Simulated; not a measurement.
# O6TaYBa2, r2SCAN: a self-consistent calculation at fixed positions

Program: an electronic-structure code (development build), plane waves with its own PAW datasets. The cell is strained, with displaced atoms. It was generated, and needn't be a real material.

## Input

Lengths are in Å, energies in eV and positions fractional. Keys for the starting density, mixing and convergence are left out.

```yaml
crystal:
  lattice:
    - [0.021925, 5.959334, 0.042973]
    - [5.949079, 0.021925, 0.032473]
    - [2.962472, 2.960153, -4.227114]
  atoms:
    - { symbol: O, position: [0.287385, 0.248393, 0.988617] }
    - { symbol: O, position: [0.24944, 0.716724, 0.98873] }
    - { symbol: O, position: [0.721012, 0.761276, 0.985314] }
    - { symbol: O, position: [0.757618, 0.282348, 7.2e-05] }
    - { symbol: Ta, position: [0.504341, 0.490649, 0.015519] }
    - { symbol: O, position: [0.269388, 0.260758, 0.464904] }
    - { symbol: O, position: [0.725732, 0.69935, 0.561854] }
    - { symbol: "Y", position: [0.994249, 0.980166, 0.014051] }
    - { symbol: Ba, position: [0.740901, 0.23158, 0.518169] }
    - { symbol: Ba, position: [0.275462, 0.763068, 0.475367] }
kpoints:
  mp_grid: { grid: [4, 4, 4], shift: [0.5, 0.5, 0.0] }
magnetization:
  spin_polarized: false
scf:
  occupations: { method: fermi_dirac, width: 0.0976 }
  lower_state_search: "off"
hamiltonian:
  pseudopotentials: { kind: paw }
  xc: r2scan
basis:
  ecutwfc: 500
```

## Result

- Free energy: -29163.2016 eV per cell, -2916.3202 eV per atom (its zero depends on the PAW datasets)
- Energy extrapolated to zero smearing: -29163.2016 eV per cell
- Valence electrons: 80
- k-points at the start of the run: 32
- Spin: not polarised

Electrons near each atom are the smooth valence density's integral over a sphere (radii in Å: O 0.95, Ta 1.40, Y 1.40, Ba 1.40). The spheres may overlap, only waves up to 11 Å⁻¹ are summed, and the values aren't ionic charges.

| Atom | Electrons |
|---|---|
| O 1 | 5.74 |
| O 2 | 5.76 |
| O 3 | 5.80 |
| O 4 | 5.78 |
| Ta 5 | 12.06 |
| O 6 | 5.78 |
| O 7 | 5.78 |
| Y 8 | 9.06 |
| Ba 9 | 7.36 |
| Ba 10 | 7.35 |

Long-wave Fourier components of the smooth valence density, as the integral over the cell of the density times exp(-iG·r), in electrons:

| h k l | d, Å | Re | Im |
|---|---|---|---|
| 1 0 0 | 4.918 | -6.54 | 0.60 |
| 0 1 0 | 4.904 | -4.37 | 0.14 |
| 0 1 1 | 4.855 | -4.72 | 0.48 |
| 1 0 1 | 4.852 | -5.45 | 0.69 |
| 0 0 1 | 4.264 | 16.1 | 0.42 |
| 1 1 1 | 4.225 | 15.2 | 0.61 |
| 1 -1 0 | 4.195 | 15.2 | -1.50 |
| 1 1 0 | 3.029 | 9.76 | -0.06 |
| 1 -1 -1 | 2.994 | 9.42 | -0.46 |
| 1 -1 1 | 2.987 | 9.50 | -0.10 |
| 2 0 1 | 2.979 | 9.93 | -2.27 |
| 1 1 2 | 2.975 | 9.21 | -1.36 |
| 0 2 1 | 2.974 | 9.85 | 2.32 |
| 1 0 -1 | 2.580 | 2.07 | 0.61 |

This state isn't known to be the ground state.
